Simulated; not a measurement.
# P2Cu3K3, PBE +U: a self-consistent calculation at fixed positions

Program: an electronic-structure code (development build), plane waves with its own PAW datasets. The cell is strained, with displaced atoms. It was generated, and needn't be a real material.

## Input

Lengths are in Å, energies in eV and positions fractional. Keys for the starting density, mixing and convergence are left out.

```yaml
crystal:
  lattice:
    - [2.884838, 5.068984, 0.069781]
    - [-2.86773, 5.059106, 0.003923]
    - [0.070786, -3.326608, 6.732267]
  atoms:
    - { symbol: P, position: [0.756547, 0.692849, 0.19444] }
    - { symbol: P, position: [0.223775, 0.279521, 0.797474] }
    - { symbol: Cu, position: [0.493945, 0.526035, 0.017237] }
    - { symbol: Cu, position: [0.996993, 0.500911, 0.010117] }
    - { symbol: Cu, position: [0.506769, 0.010713, 0.971038] }
    - { symbol: K, position: [0.480707, 0.526593, 0.472922] }
    - { symbol: K, position: [0.053513, 0.121025, 0.305382] }
    - { symbol: K, position: [0.872098, 0.92938, 0.744668] }
kpoints:
  mp_grid: { grid: [4, 4, 3], shift: [0.0, 0.5, 0.0] }
magnetization:
  spin_polarized: false
scf:
  occupations: { method: fermi_dirac }
  lower_state_search: "off"
hamiltonian:
  pseudopotentials: { kind: paw }
  xc: pbe
  hubbard:
    projectors: all-electron-ortho-atomic
    sites: [{ species: Cu, l: d, u_eff: 6.41 }]
basis:
  ecutwfc: 420
```

## Result

- Free energy: -25999.6232 eV per cell, -3249.9529 eV per atom (its zero depends on the PAW datasets)
- Energy extrapolated to zero smearing: -25999.6231 eV per cell
- Valence electrons: 94
- k-points at the start of the run: 24
- Spin: not polarised

Electrons near each atom are the smooth valence density's integral over a sphere (radii in Å: P 1.39, Cu 1.40, K 1.40). The spheres may overlap, only waves up to 11 Å⁻¹ are summed, and the values aren't ionic charges.

| Atom | Electrons |
|---|---|
| P 1 | 5.28 |
| P 2 | 5.05 |
| Cu 3 | 18.77 |
| Cu 4 | 19.22 |
| Cu 5 | 18.69 |
| K 6 | 7.81 |
| K 7 | 7.86 |
| K 8 | 7.83 |

Eigenvalues of the Hubbard occupation matrices (for one spin):

- Cu 3 3d: 0.96 0.99 0.99 1.00 1.00
- Cu 4 3d: 0.95 0.99 0.99 0.99 1.00
- Cu 5 3d: 0.96 0.99 0.99 1.00 1.00

Long-wave Fourier components of the smooth valence density, as its integral over the cell times exp(-iG·r), in electrons:

| h k l | d, Å | Re | Im |
|---|---|---|---|
| 0 0 1 | 6.755 | 45.6 | -0.59 |
| 1 1 -1 | 4.896 | -12.9 | 7.26 |
| 1 0 0 | 4.893 | -11.8 | 2.30 |
| 0 1 0 | 4.835 | -14.3 | 0.91 |
| 1 1 0 | 4.556 | -11.7 | -1.38 |
| 0 1 -1 | 4.502 | -12.4 | -6.82 |
| 1 0 -1 | 4.442 | -11.2 | 3.98 |
| 1 0 1 | 3.611 | -13.0 | -0.27 |
| 1 1 -2 | 3.556 | -11.5 | 1.55 |
| 0 1 1 | 3.535 | -13.0 | 10.1 |
| 0 0 2 | 3.377 | 36.0 | 5.06 |
| 1 1 1 | 3.187 | -32.7 | -3.98 |
| 0 1 -2 | 3.167 | -32.3 | -8.02 |
| 1 0 -2 | 3.110 | -29.6 | 0.08 |

This state isn't known to be the ground state.
